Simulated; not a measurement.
# Ag2S4Cs4, r2SCAN: a self-consistent calculation at fixed positions

Program: an electronic-structure code (development build), plane waves with its own PAW datasets. The cell is a known structure type with other elements put in, then strained and with its atoms displaced. It was generated, and needn't be a real material.

## Input

Lengths are in Å, energies in eV and positions fractional. Keys for the starting density, mixing and convergence are left out.

```yaml
crystal:
  lattice:
    - [-0.005605, 0.039388, 6.493692]
    - [7.538179, -0.035657, -0.006632]
    - [3.739517, 6.831666, -3.207848]
  atoms:
    - { symbol: Ag, position: [0.239338, 0.005917, 0.007799] }
    - { symbol: Ag, position: [0.748965, 0.008689, 0.994759] }
    - { symbol: S, position: [0.895762, 0.277355, 0.798246] }
    - { symbol: S, position: [0.073372, 0.725101, 0.196526] }
    - { symbol: S, position: [0.610581, 0.08813, 0.197571] }
    - { symbol: S, position: [0.415095, 0.916676, 0.814085] }
    - { symbol: Cs, position: [0.146721, 0.192444, 0.304341] }
    - { symbol: Cs, position: [0.861937, 0.808826, 0.704575] }
    - { symbol: Cs, position: [0.337747, 0.498912, 0.695733] }
    - { symbol: Cs, position: [0.650865, 0.519143, 0.297889] }
kpoints:
  mp_grid: { grid: [3, 3, 3], shift: [0.5, 0.0, 0.5] }
magnetization:
  spin_polarized: false
scf:
  occupations: { method: gaussian, width: 0.0334 }
  lower_state_search: "off"
hamiltonian:
  pseudopotentials: { kind: paw }
  xc: r2scan
basis:
  ecutwfc: 500
```

## Result

- Free energy: -41582.5408 eV per cell, -4158.2541 eV per atom (its zero depends on the PAW datasets)
- Energy extrapolated to zero smearing: -41582.5335 eV per cell
- Valence electrons: 98
- k-points at the start of the run: 14
- Spin: not polarised

Electrons near each atom are the smooth valence density's integral over a sphere (radii in Å: Ag 1.40, S 1.32, Cs 1.40). The spheres may overlap, only waves up to 11 Å⁻¹ are summed, and the values aren't ionic charges.

| Atom | Electrons |
|---|---|
| Ag 1 | 18.06 |
| Ag 2 | 18.19 |
| S 3 | 5.29 |
| S 4 | 5.28 |
| S 5 | 5.26 |
| S 6 | 5.27 |
| Cs 7 | 6.69 |
| Cs 8 | 6.69 |
| Cs 9 | 6.69 |
| Cs 10 | 6.69 |

Long-wave Fourier components of the smooth valence density, as its integral over the cell times exp(-iG·r), in electrons:

| h k l | d, Å | Re | Im |
|---|---|---|---|
| 0 0 1 | 6.869 | 33.2 | -0.34 |
| 0 1 0 | 6.635 | 33.0 | -0.95 |
| 0 1 1 | 6.582 | 33.4 | -1.43 |
| 1 0 0 | 5.898 | 2.24 | 1.05 |
| 1 0 -1 | 5.843 | 0.88 | 0.95 |
| 1 -1 -1 | 4.924 | 2.47 | 1.11 |
| 1 1 0 | 4.916 | 1.00 | 0.69 |
| 1 -1 0 | 4.031 | 2.13 | 0.28 |
| 1 1 1 | 4.003 | -2.06 | 0.41 |
| 1 1 -1 | 3.992 | 3.88 | -0.29 |
| 1 -1 -2 | 3.973 | 1.72 | 0.20 |
| 0 1 -1 | 3.930 | 37.1 | -0.81 |
| 0 1 2 | 3.897 | 36.3 | -1.28 |
| 0 2 1 | 3.769 | 12.1 | -2.08 |

This state isn't known to be the ground state.
